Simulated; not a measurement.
# In, PBE: a self-consistent calculation at fixed positions

Program: an electronic-structure code (development build), plane waves with its own PAW datasets. The system is an isolated atom, molecule or cluster in a periodic box.

## Input

Lengths are in Å, energies in eV and positions fractional. Keys for the starting density, mixing and convergence are left out.

```yaml
crystal:
  lattice:
    - [9.129088, 0.0, 0.0]
    - [0.0, 6.304936, 0.0]
    - [0.0, 0.0, 7.661322]
  atoms:
    - { symbol: In, position: [0.518031, 0.414631, 0.239305] }
kpoints:
  mp_grid: { grid: [1, 1, 1], shift: [0.0, 0.0, 0.0] }
magnetization:
  spin_polarized: false
scf:
  occupations: { method: fermi_dirac }
  lower_state_search: "off"
hamiltonian:
  pseudopotentials: { kind: paw }
  xc: pbe
basis:
  ecutwfc: 420
```

## Result

- Free energy: -5595.5620 eV per cell, -5595.5620 eV per atom (its zero depends on the PAW datasets)
- Energy extrapolated to zero smearing: -5595.4454 eV per cell
- Valence electrons: 13
- k-points at the start of the run: 1
- Spin: not polarised

Electrons near each atom are the smooth valence density's integral over a sphere (radii in Å: In 1.40). The spheres may overlap, only waves up to 11 Å⁻¹ are summed, and the values aren't ionic charges.

| Atom | Electrons |
|---|---|
| In 1 | 11.23 |

Long-wave Fourier components of the smooth valence density, as its integral over the cell times exp(-iG·r), in electrons:

| h k l | d, Å | Re | Im |
|---|---|---|---|
| 1 0 0 | 9.129 | -11.9 | 1.35 |
| 0 0 1 | 7.661 | 0.78 | -11.6 |
| 0 1 0 | 6.305 | -9.66 | -5.74 |
| 1 0 1 | 5.869 | 0.50 | 10.8 |
| 1 0 -1 | 5.869 | -1.95 | -10.7 |
| 1 1 0 | 5.188 | 9.56 | 4.30 |
| 1 -1 0 | 5.188 | 8.35 | -6.34 |
| 0 1 1 | 4.868 | -5.82 | 8.44 |
| 0 1 -1 | 4.868 | 4.64 | -9.15 |
| 2 0 0 | 4.564 | 9.46 | -2.18 |
| 1 1 1 | 4.296 | 4.54 | -8.50 |
| 1 1 -1 | 4.296 | -3.36 | 9.03 |
| 1 -1 1 | 4.296 | -5.30 | -8.05 |
| 1 -1 -1 | 4.296 | 6.33 | 7.26 |

This state isn't known to be the ground state.
